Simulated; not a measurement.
# Li4In4O8, PBE: a self-consistent calculation at fixed positions

Program: an electronic-structure code (development build), plane waves with its own PAW datasets. The cell is a known structure type with other elements put in, at an estimated volume. It was generated, and needn't be a real material.

## Input

Lengths are in Å, energies in eV and positions fractional. Keys for the starting density, mixing and convergence are left out.

```yaml
crystal:
  lattice:
    - [5.709567, 0.0, 0.0]
    - [0.0, 5.709567, 0.0]
    - [0.0, 0.0, 6.997421]
  atoms:
    - { symbol: Li, position: [0.7959, 0.7959, 0.0] }
    - { symbol: Li, position: [0.7041, 0.2959, 0.25] }
    - { symbol: Li, position: [0.2041, 0.2041, 0.5] }
    - { symbol: Li, position: [0.2959, 0.7041, 0.75] }
    - { symbol: In, position: [0.1839, 0.1839, 0.0] }
    - { symbol: In, position: [0.3161, 0.6839, 0.25] }
    - { symbol: In, position: [0.8161, 0.8161, 0.5] }
    - { symbol: In, position: [0.6839, 0.3161, 0.75] }
    - { symbol: O, position: [0.3421, 0.2847, 0.7767] }
    - { symbol: O, position: [0.2153, 0.8421, 0.0267] }
    - { symbol: O, position: [0.6579, 0.7153, 0.2767] }
    - { symbol: O, position: [0.7847, 0.1579, 0.5267] }
    - { symbol: O, position: [0.8421, 0.2153, 0.9733] }
    - { symbol: O, position: [0.7153, 0.6579, 0.7233] }
    - { symbol: O, position: [0.1579, 0.7847, 0.4733] }
    - { symbol: O, position: [0.2847, 0.3421, 0.2233] }
kpoints:
  mp_grid: { grid: [3, 3, 3], shift: [0.0, 0.0, 0.0] }
magnetization:
  spin_polarized: false
scf:
  occupations: { method: tetrahedron }
  lower_state_search: "off"
hamiltonian:
  pseudopotentials: { kind: paw }
  xc: pbe
basis:
  ecutwfc: 420
```

## Result

- Free energy: -27751.8164 eV per cell, -1734.4885 eV per atom (its zero depends on the PAW datasets)
- Valence electrons: 112
- k-points at the start of the run: 6
- Spin: not polarised

Electrons near each atom are the smooth valence density's integral over a sphere (radii in Å: Li 1.40, In 1.40, O 0.95). The spheres may overlap, only waves up to 11 Å⁻¹ are summed, and the values aren't ionic charges.

| Atom | Electrons |
|---|---|
| Li 1 | 2.67 |
| Li 2 | 2.67 |
| Li 3 | 2.67 |
| Li 4 | 2.67 |
| In 5 | 12.45 |
| In 6 | 12.45 |
| In 7 | 12.45 |
| In 8 | 12.45 |
| O 9 | 5.78 |
| O 10 | 5.78 |
| O 11 | 5.78 |
| O 12 | 5.78 |
| O 13 | 5.78 |
| O 14 | 5.78 |
| O 15 | 5.78 |
| O 16 | 5.78 |

Long-wave Fourier components of the smooth valence density, as the integral over the cell of the density times exp(-iG·r), in electrons:

| h k l | d, Å | Re | Im |
|---|---|---|---|
| 0 1 1 | 4.424 | 18.2 | -18.2 |
| 0 1 -1 | 4.424 | -18.2 | -18.2 |
| 1 0 1 | 4.424 | -18.2 | -18.2 |
| 1 0 -1 | 4.424 | 18.2 | -18.2 |
| 1 1 0 | 4.037 | 11.7 | 0.00 |
| 1 -1 0 | 4.037 | 11.7 | 0.00 |
| 1 1 1 | 3.497 | 0.00 | -14.8 |
| 1 1 -1 | 3.497 | 0.00 | -14.8 |
| 1 -1 1 | 3.497 | 14.8 | 0.00 |
| 1 -1 -1 | 3.497 | -14.8 | 0.00 |
| 0 1 2 | 2.983 | 27.5 | 0.00 |
| 0 1 -2 | 2.983 | 27.5 | 0.00 |
| 1 0 2 | 2.983 | 27.5 | 0.00 |
| 1 0 -2 | 2.983 | 27.5 | 0.00 |

This state isn't known to be the ground state.
